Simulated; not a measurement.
# Lu2Cu10, PBE: a self-consistent calculation at fixed positions

Program: an electronic-structure code (development build), plane waves with its own PAW datasets. The cell is strained, with displaced atoms. It was generated, and needn't be a real material.

## Input

Lengths are in Å, energies in eV and positions fractional. Keys for the starting density, mixing and convergence are left out.

```yaml
crystal:
  lattice:
    - [-3.405415, 6.920583, 3.392819]
    - [3.360167, 0.013999, 3.319573]
    - [3.370449, 3.44095, 0.003717]
  atoms:
    - { symbol: Lu, position: [0.02102, 0.014473, 0.970174] }
    - { symbol: Lu, position: [0.492988, 0.501492, 0.9823] }
    - { symbol: Cu, position: [0.325229, 0.942817, 0.611083] }
    - { symbol: Cu, position: [0.809871, 0.480896, 0.620062] }
    - { symbol: Cu, position: [0.067611, 0.690001, 0.606865] }
    - { symbol: Cu, position: [0.545697, 0.182134, 0.63296] }
    - { symbol: Cu, position: [0.309795, 0.961049, 0.104599] }
    - { symbol: Cu, position: [0.798872, 0.443936, 0.133994] }
    - { symbol: Cu, position: [0.292333, 0.449681, 0.623225] }
    - { symbol: Cu, position: [0.806222, 0.952165, 0.594865] }
    - { symbol: Cu, position: [0.135633, 0.390741, 0.252245] }
    - { symbol: Cu, position: [0.630639, 0.872202, 0.250712] }
kpoints:
  mp_grid: { grid: [3, 5, 5], shift: [0.0, 0.5, 0.0] }
magnetization:
  spin_polarized: false
scf:
  occupations: { method: fermi_dirac }
  lower_state_search: "off"
hamiltonian:
  pseudopotentials: { kind: paw }
  xc: pbe
basis:
  ecutwfc: 420
```

## Result

- Free energy: -95717.2726 eV per cell, -7976.4394 eV per atom (its zero depends on the PAW datasets)
- Energy extrapolated to zero smearing: -95717.1884 eV per cell
- Valence electrons: 240
- k-points at the start of the run: 38
- Spin: not polarised

Electrons near each atom are the smooth valence density's integral over a sphere (radii in Å: Lu 1.40, Cu 1.40). The spheres may overlap, only waves up to 11 Å⁻¹ are summed, and the values aren't ionic charges.

| Atom | Electrons |
|---|---|
| Lu 1 | 23.12 |
| Lu 2 | 23.14 |
| Cu 3 | 19.11 |
| Cu 4 | 19.06 |
| Cu 5 | 19.07 |
| Cu 6 | 19.08 |
| Cu 7 | 19.15 |
| Cu 8 | 18.94 |
| Cu 9 | 19.16 |
| Cu 10 | 19.01 |
| Cu 11 | 18.63 |
| Cu 12 | 18.53 |

Long-wave Fourier components of the smooth valence density, as the integral over the cell of the density times exp(-iG·r), in electrons:

| h k l | d, Å | Re | Im |
|---|---|---|---|
| 1 0 0 | 7.885 | -2.74 | -6.18 |
| 1 0 1 | 4.123 | 1.32 | -5.23 |
| 0 1 1 | 4.065 | 0.60 | -4.96 |
| 0 1 0 | 4.017 | -0.96 | 1.94 |
| 2 0 0 | 3.942 | -12.9 | 6.69 |
| 1 1 1 | 3.907 | 3.36 | -18.2 |
| 0 0 1 | 3.902 | -10.3 | 15.4 |
| 1 -1 0 | 3.885 | -2.72 | -15.5 |
| 2 0 1 | 3.447 | 6.47 | 6.33 |
| 1 -1 -1 | 3.377 | 9.21 | -5.52 |
| 1 1 0 | 3.336 | -2.61 | -0.09 |
| 2 1 1 | 3.121 | 2.71 | -5.83 |
| 2 -1 0 | 3.121 | 5.71 | 3.46 |
| 1 0 -1 | 3.091 | -7.30 | -2.73 |

This state isn't known to be the ground state.
